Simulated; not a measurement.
# SnPrPt2, PBE: a self-consistent calculation at fixed positions

Program: an electronic-structure code (development build), plane waves with its own PAW datasets. The cell is a known structure type with other elements put in, then strained and with its atoms displaced. It was generated, and needn't be a real material.

## Input

Lengths are in Å, energies in eV and positions fractional. Keys for the starting density, mixing and convergence are left out.

```yaml
crystal:
  lattice:
    - [0.005622, 3.509531, 3.559901]
    - [3.528729, -0.025833, 3.591356]
    - [3.488207, 3.500464, 0.014689]
  atoms:
    - { symbol: Sn, position: [0.500674, 0.49644, 0.501342] }
    - { symbol: Pr, position: [0.019986, 0.008679, 0.963007] }
    - { symbol: Pt, position: [0.260613, 0.250415, 0.249112] }
    - { symbol: Pt, position: [0.744249, 0.771122, 0.760493] }
kpoints:
  mp_grid: { grid: [5, 5, 5], shift: [0.0, 0.0, 0.5] }
magnetization:
  spin_polarized: false
scf:
  occupations: { method: fermi_dirac }
  lower_state_search: "off"
hamiltonian:
  pseudopotentials: { kind: paw }
  xc: pbe
basis:
  ecutwfc: 420
```

## Result

- Free energy: -38007.4597 eV per cell, -9501.8649 eV per atom (its zero depends on the PAW datasets)
- Energy extrapolated to zero smearing: -38007.2599 eV per cell
- Valence electrons: 63
- k-points at the start of the run: 63
- Spin: not polarised

Electrons near each atom are the smooth valence density's integral over a sphere (radii in Å: Sn 1.40, Pr 1.40, Pt 1.40). The spheres may overlap, only waves up to 11 Å⁻¹ are summed, and the values aren't ionic charges.

| Atom | Electrons |
|---|---|
| Sn 1 | 12.14 |
| Pr 2 | 10.46 |
| Pt 3 | 16.89 |
| Pt 4 | 16.89 |

Long-wave Fourier components of the smooth valence density, as its integral over the cell times exp(-iG·r), in electrons:

| h k l | d, Å | Re | Im |
|---|---|---|---|
| 0 1 0 | 4.114 | -0.39 | -0.78 |
| 1 1 1 | 4.074 | -3.52 | 0.48 |
| 1 0 0 | 4.066 | -3.63 | -0.93 |
| 0 0 1 | 4.051 | -1.43 | 1.89 |
| 1 1 0 | 3.568 | -8.88 | 0.99 |
| 1 0 1 | 3.518 | -8.81 | 1.76 |
| 0 1 1 | 3.505 | -8.66 | 3.78 |
| 1 2 1 | 2.517 | 28.5 | -3.02 |
| 0 1 -1 | 2.511 | 28.7 | -1.63 |
| 2 1 1 | 2.499 | 28.5 | -2.55 |
| 1 -1 0 | 2.495 | 28.5 | 0.47 |
| 1 0 -1 | 2.484 | 28.1 | -1.11 |
| 1 1 2 | 2.471 | 27.8 | -1.39 |
| 1 2 0 | 2.158 | -4.00 | -0.77 |

This state isn't known to be the ground state.
